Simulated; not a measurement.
# Os4Se8, a composed functional: a self-consistent calculation at fixed positions

Program: an electronic-structure code (development build), plane waves with its own PAW datasets. The cell matches entry 9012407 of the Crystallography Open Database, at 1.034 times its volume per atom.

## Input

Lengths are in Å, energies in eV and positions fractional. Keys for the starting density, mixing and convergence are left out.

```yaml
crystal:
  lattice:
    - [6.01285392, 0.0, 0.0]
    - [0.0, 6.01285392, 0.0]
    - [0.0, 0.0, 6.01285392]
  atoms:
    - { symbol: Os, position: [0.0, 0.0, 0.0] }
    - { symbol: Os, position: [0.5, 0.0, 0.5] }
    - { symbol: Os, position: [0.5, 0.5, 0.0] }
    - { symbol: Os, position: [0.0, 0.5, 0.5] }
    - { symbol: Se, position: [0.382, 0.382, 0.382] }
    - { symbol: Se, position: [0.118, 0.618, 0.882] }
    - { symbol: Se, position: [0.882, 0.118, 0.618] }
    - { symbol: Se, position: [0.618, 0.882, 0.118] }
    - { symbol: Se, position: [0.618, 0.618, 0.618] }
    - { symbol: Se, position: [0.882, 0.382, 0.118] }
    - { symbol: Se, position: [0.118, 0.882, 0.382] }
    - { symbol: Se, position: [0.382, 0.118, 0.882] }
kpoints:
  mp_grid: { grid: [3, 3, 3], shift: [0.0, 0.0, 0.0] }
magnetization:
  spin_polarized: false
scf:
  occupations: { method: gaussian, width: 0.0108 }
  lower_state_search: "off"
hamiltonian:
  pseudopotentials: { kind: paw }
  xc: { exchange: slater, correlation: none }
basis:
  ecutwfc: 420
```

## Result

- Free energy: -86011.1142 eV per cell, -7167.5929 eV per atom (its zero depends on the PAW datasets)
- Energy extrapolated to zero smearing: -86011.1142 eV per cell
- Valence electrons: 192
- k-points at the start of the run: 4
- Spin: not polarised

Electrons near each atom are the smooth valence density's integral over a sphere (radii in Å: Os 1.40, Se 1.40). The spheres may overlap, only waves up to 11 Å⁻¹ are summed, and the values aren't ionic charges.

| Atom | Electrons |
|---|---|
| Os 1 | 15.02 |
| Os 2 | 15.02 |
| Os 3 | 15.02 |
| Os 4 | 15.02 |
| Se 5 | 15.26 |
| Se 6 | 15.26 |
| Se 7 | 15.26 |
| Se 8 | 15.26 |
| Se 9 | 15.26 |
| Se 10 | 15.26 |
| Se 11 | 15.26 |
| Se 12 | 15.26 |

Long-wave Fourier components of the smooth valence density, as the integral over the cell of the density times exp(-iG·r), in electrons:

| h k l | d, Å | Re | Im |
|---|---|---|---|
| 1 1 1 | 3.471 | 3.77 | 0.00 |
| 1 1 -1 | 3.471 | 3.77 | 0.00 |
| 1 -1 1 | 3.471 | 3.77 | 0.00 |
| 1 -1 -1 | 3.471 | 3.77 | 0.00 |
| 0 0 2 | 3.006 | 44.0 | 0.00 |
| 0 2 0 | 3.006 | 44.0 | 0.00 |
| 2 0 0 | 3.006 | 44.0 | 0.00 |
| 0 2 1 | 2.689 | 53.8 | 0.00 |
| 0 2 -1 | 2.689 | -53.8 | 0.00 |
| 1 0 2 | 2.689 | 53.8 | 0.00 |
| 1 0 -2 | 2.689 | -53.8 | 0.00 |
| 2 1 0 | 2.689 | 53.8 | 0.00 |
| 2 -1 0 | 2.689 | -53.8 | 0.00 |
| 1 1 2 | 2.455 | -37.2 | 0.00 |

This state isn't known to be the ground state.
